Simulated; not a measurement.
# Si4Y2, BLYP: a self-consistent calculation at fixed positions

Program: an electronic-structure code (development build), plane waves with its own PAW datasets. The cell is a known structure type with other elements put in, at an estimated volume. It was generated, and needn't be a real material.

## Input

Lengths are in Å, energies in eV and positions fractional. Keys for the starting density, mixing and convergence are left out.

```yaml
crystal:
  lattice:
    - [0.0, 4.184974, 0.0]
    - [4.184974, 0.0, 0.0]
    - [2.092487, 2.092487, -6.720788]
  atoms:
    - { symbol: Si, position: [0.416, 0.416, 0.168] }
    - { symbol: Si, position: [0.166, 0.666, 0.668] }
    - { symbol: Si, position: [0.334, 0.834, 0.332] }
    - { symbol: Si, position: [0.584, 0.584, 0.832] }
    - { symbol: "Y", position: [0.0, 0.0, 0.0] }
    - { symbol: "Y", position: [0.75, 0.25, 0.5] }
kpoints:
  mp_grid: { grid: [5, 5, 3], shift: [0.5, 0.5, 0.5] }
magnetization:
  spin_polarized: false
scf:
  occupations: { method: fermi_dirac }
  lower_state_search: "off"
hamiltonian:
  pseudopotentials: { kind: paw }
  xc: blyp
basis:
  ecutwfc: 420
```

## Result

- Free energy: -10282.3471 eV per cell, -1713.7245 eV per atom (its zero depends on the PAW datasets)
- Energy extrapolated to zero smearing: -10282.2992 eV per cell
- Valence electrons: 38
- k-points at the start of the run: 24
- Spin: not polarised

Electrons near each atom are the smooth valence density's integral over a sphere (radii in Å: Si 1.40, Y 1.40). The spheres may overlap, only waves up to 11 Å⁻¹ are summed, and the values aren't ionic charges.

| Atom | Electrons |
|---|---|
| Si 1 | 3.69 |
| Si 2 | 3.69 |
| Si 3 | 3.69 |
| Si 4 | 3.69 |
| Y 5 | 8.90 |
| Y 6 | 8.90 |

Long-wave Fourier components of the smooth valence density, as its integral over the cell times exp(-iG·r), in electrons:

| h k l | d, Å | Re | Im |
|---|---|---|---|
| 0 1 0 | 3.996 | 3.45 | -3.45 |
| 0 1 1 | 3.996 | 3.45 | 3.45 |
| 1 0 0 | 3.996 | 3.45 | 3.45 |
| 1 0 1 | 3.996 | 3.45 | -3.45 |
| 0 0 2 | 3.360 | 8.68 | 0.00 |
| 0 1 2 | 3.058 | 5.37 | -5.37 |
| 0 1 -1 | 3.058 | 5.37 | 5.37 |
| 1 0 2 | 3.058 | 5.37 | 5.37 |
| 1 0 -1 | 3.058 | 5.37 | -5.37 |
| 1 1 0 | 2.708 | 10.8 | 0.00 |
| 1 1 2 | 2.708 | 10.8 | 0.00 |
| 1 -1 1 | 2.708 | 10.8 | 0.00 |
| 1 -1 -1 | 2.708 | 10.8 | 0.00 |
| 0 1 3 | 2.262 | 4.07 | 4.07 |

This state isn't known to be the ground state.
